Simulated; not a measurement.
# B2Os3Lu, r2SCAN: a self-consistent calculation at fixed positions

Program: an electronic-structure code (development build), plane waves with its own PAW datasets. The cell is a slab in vacuum. It was generated, and needn't be a real material.

## Input

Lengths are in Å, energies in eV and positions fractional. Keys for the starting density, mixing and convergence are left out.

```yaml
crystal:
  lattice:
    - [2.974219, 0.0, 0.0]
    - [-0.190552, -5.657295, 0.0]
    - [0.0, 0.0, 13.478218]
  atoms:
    - { symbol: B, position: [0.037609, 0.541304, 0.047195] }
    - { symbol: B, position: [0.996667, 0.068537, 0.17872] }
    - { symbol: Os, position: [0.486545, 0.81258, 0.129156] }
    - { symbol: Os, position: [0.512102, 0.287332, 0.116394] }
    - { symbol: Os, position: [0.486869, 0.090847, 0.288407] }
    - { symbol: Lu, position: [0.045362, 0.545755, 0.284515] }
kpoints:
  mp_grid: { grid: [6, 3, 1], shift: [0.0, 0.0, 0.0] }
magnetization:
  spin_polarized: false
scf:
  occupations: { method: gaussian, width: 0.0217 }
  lower_state_search: "off"
hamiltonian:
  pseudopotentials: { kind: paw }
  xc: r2scan
basis:
  ecutwfc: 500
```

## Result

- Free energy: -49244.8173 eV per cell, -8207.4696 eV per atom (its zero depends on the PAW datasets)
- Energy extrapolated to zero smearing: -49244.8158 eV per cell
- Valence electrons: 79
- k-points at the start of the run: 10
- Spin: not polarised

Electrons near each atom are the smooth valence density's integral over a sphere (radii in Å: B 1.15, Os 1.40, Lu 1.40). The spheres may overlap, only waves up to 11 Å⁻¹ are summed, and the values aren't ionic charges.

| Atom | Electrons |
|---|---|
| B 1 | 2.54 |
| B 2 | 3.63 |
| Os 3 | 14.99 |
| Os 4 | 15.13 |
| Os 5 | 15.02 |
| Lu 6 | 22.95 |

Long-wave Fourier components of the smooth valence density, as its integral over the cell times exp(-iG·r), in electrons:

| h k l | d, Å | Re | Im |
|---|---|---|---|
| 0 0 1 | 13.478 | 17.3 | -63.9 |
| 0 0 2 | 6.739 | -32.0 | -15.6 |
| 0 1 0 | 5.657 | -7.68 | -2.18 |
| 0 1 1 | 5.216 | 0.43 | 6.05 |
| 0 1 -1 | 5.216 | 3.17 | -7.19 |
| 0 0 3 | 4.493 | 3.20 | 6.86 |
| 0 1 2 | 4.333 | 5.35 | -5.97 |
| 0 1 -2 | 4.333 | 5.80 | 5.22 |
| 0 1 3 | 3.518 | -10.5 | -7.80 |
| 0 1 -3 | 3.518 | -7.52 | 5.66 |
| 0 0 4 | 3.370 | -1.82 | -23.1 |
| 1 0 0 | 2.973 | -7.83 | -5.92 |
| 1 0 1 | 2.903 | -17.7 | 4.19 |
| 1 0 -1 | 2.903 | -6.69 | -2.46 |

This state isn't known to be the ground state.
